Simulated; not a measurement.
# Cr2O4, PBE: a self-consistent calculation at fixed positions

Program: an electronic-structure code (development build), plane waves with its own PAW datasets. The cell is a known structure type with other elements put in, at an estimated volume. It was generated, and needn't be a real material.

## Input

Lengths are in Å, energies in eV and positions fractional. Keys for the starting density, mixing and convergence are left out.

```yaml
crystal:
  lattice:
    - [4.40888845, 0.0, 0.0]
    - [0.0, 4.40888845, 0.0]
    - [0.0, 0.0, 2.89819022]
  atoms:
    - { symbol: Cr, position: [0.0, 0.0, 0.0], spin: 2.0 }
    - { symbol: Cr, position: [0.5, 0.5, 0.5], spin: 2.0 }
    - { symbol: O, position: [0.304, 0.304, 0.0] }
    - { symbol: O, position: [0.696, 0.696, 0.0] }
    - { symbol: O, position: [0.804, 0.196, 0.5] }
    - { symbol: O, position: [0.196, 0.804, 0.5] }
kpoints:
  mp_grid: { grid: [4, 4, 6], shift: [0.5, 0.5, 0.0] }
magnetization:
  spin_polarized: true
scf:
  occupations: { method: fermi_dirac, width: 0.0853 }
hamiltonian:
  pseudopotentials: { kind: paw }
  xc: pbe
basis:
  ecutwfc: 420
```

## Result

- Free energy: -9026.7851 eV per cell, -1504.4642 eV per atom (its zero depends on the PAW datasets)
- Energy extrapolated to zero smearing: -9026.7651 eV per cell
- Valence electrons: 52
- k-points at the start of the run: 12
- Spin: collinear
- Total spin moment of the cell: about 4.0 μB

Electrons near each atom are the smooth valence density's integral over a sphere (radii in Å: Cr 1.40, O 0.95). The spheres may overlap, only waves up to 11 Å⁻¹ are summed, and the values aren't ionic charges. The spin moments are the program's own, from other spheres that don't overlap.

| Atom | Electrons | Spin moment, μB |
|---|---|---|
| Cr 1 | 14.80 | 1.73 |
| Cr 2 | 14.80 | 1.73 |
| O 3 | 5.75 | -0.06 |
| O 4 | 5.75 | -0.06 |
| O 5 | 5.75 | -0.06 |
| O 6 | 5.75 | -0.06 |

Long-wave Fourier components of the smooth valence density, as its integral over the cell times exp(-iG·r), in electrons:

| h k l | d, Å | Re | Im |
|---|---|---|---|
| 1 1 0 | 3.118 | 20.8 | 0.00 |
| 1 -1 0 | 3.118 | 20.8 | 0.00 |
| 0 1 1 | 2.422 | 10.7 | 0.00 |
| 0 1 -1 | 2.422 | 10.7 | 0.00 |
| 1 0 1 | 2.422 | 10.7 | 0.00 |
| 1 0 -1 | 2.422 | 10.7 | 0.00 |
| 0 2 0 | 2.204 | 3.95 | 0.00 |
| 2 0 0 | 2.204 | 3.95 | 0.00 |
| 1 1 1 | 2.123 | -11.6 | 0.00 |
| 1 1 -1 | 2.123 | -11.6 | 0.00 |
| 1 -1 1 | 2.123 | 11.6 | 0.00 |
| 1 -1 -1 | 2.123 | 11.6 | 0.00 |
| 1 2 0 | 1.972 | 7.07 | 0.00 |
| 1 -2 0 | 1.972 | -7.07 | 0.00 |

This state isn't known to be the ground state.
